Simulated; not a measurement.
# Na2Au4, ωPBEh: a self-consistent calculation at fixed positions

Program: an electronic-structure code (development build), plane waves with its own PAW datasets. The cell matches entry 1510443 of the Crystallography Open Database, at 0.964 times its volume per atom.

## Input

Lengths are in Å, energies in eV and positions fractional. Keys for the starting density, mixing and convergence are left out.

```yaml
crystal:
  lattice:
    - [0.0, 3.87759418, 3.87759418]
    - [3.87759418, 0.0, 3.87759418]
    - [3.87759418, 3.87759418, 0.0]
  atoms:
    - { symbol: Na, position: [0.0, 0.0, 0.0] }
    - { symbol: Na, position: [0.25, 0.25, 0.25] }
    - { symbol: Au, position: [0.625, 0.625, 0.625] }
    - { symbol: Au, position: [0.125, 0.625, 0.625] }
    - { symbol: Au, position: [0.625, 0.625, 0.125] }
    - { symbol: Au, position: [0.625, 0.125, 0.625] }
kpoints:
  mp_grid: { grid: [2, 2, 2], shift: [0, 0, 0] }
magnetization:
  spin_polarized: false
scf:
  occupations: { method: cold, width: 0.0127 }
hamiltonian:
  pseudopotentials: { kind: paw }
  xc: wpbeh
basis:
  ecutwfc: 420
```

## Result

The hybrid ran on the mesh above. Its free energy and density were then corrected to a 4×4×4 mesh, by adding the change that a PBE run showed between the two meshes.

- Free energy: -55538.9765 eV per cell, -9256.4961 eV per atom (its zero depends on the PAW datasets)
- Valence electrons: 94
- k-points at the start of the run: 3
- Spin: not polarised

Electrons near each atom are the smooth valence density's integral over a sphere (radii in Å: Na 1.40, Au 1.40). The spheres may overlap, only waves up to 11 Å⁻¹ are summed, and the values aren't ionic charges.

| Atom | Electrons |
|---|---|
| Na 1 | 8.29 |
| Na 2 | 8.29 |
| Au 3 | 17.97 |
| Au 4 | 17.97 |
| Au 5 | 17.97 |
| Au 6 | 17.97 |

Long-wave Fourier components of the smooth valence density, as its integral over the cell times exp(-iG·r), in electrons:

| h k l | d, Å | Re | Im |
|---|---|---|---|
| 0 0 1 | 4.478 | -13.8 | 13.8 |
| 0 1 0 | 4.478 | -13.8 | 13.8 |
| 1 0 0 | 4.478 | -13.8 | 13.8 |
| 1 1 1 | 4.478 | -13.8 | -13.8 |
| 0 1 -1 | 2.742 | 12.8 | 0.00 |
| 1 0 -1 | 2.742 | 12.8 | 0.00 |
| 1 1 2 | 2.742 | 12.8 | 0.00 |
| 1 2 1 | 2.742 | 12.8 | 0.00 |
| 1 -1 0 | 2.742 | 12.8 | 0.00 |
| 2 1 1 | 2.742 | 12.8 | 0.00 |
| 0 1 2 | 2.338 | 18.5 | 18.5 |
| 0 2 1 | 2.338 | 18.5 | 18.5 |
| 1 0 2 | 2.338 | 18.5 | 18.5 |
| 1 1 -1 | 2.338 | 18.5 | -18.5 |

This state isn't known to be the ground state.
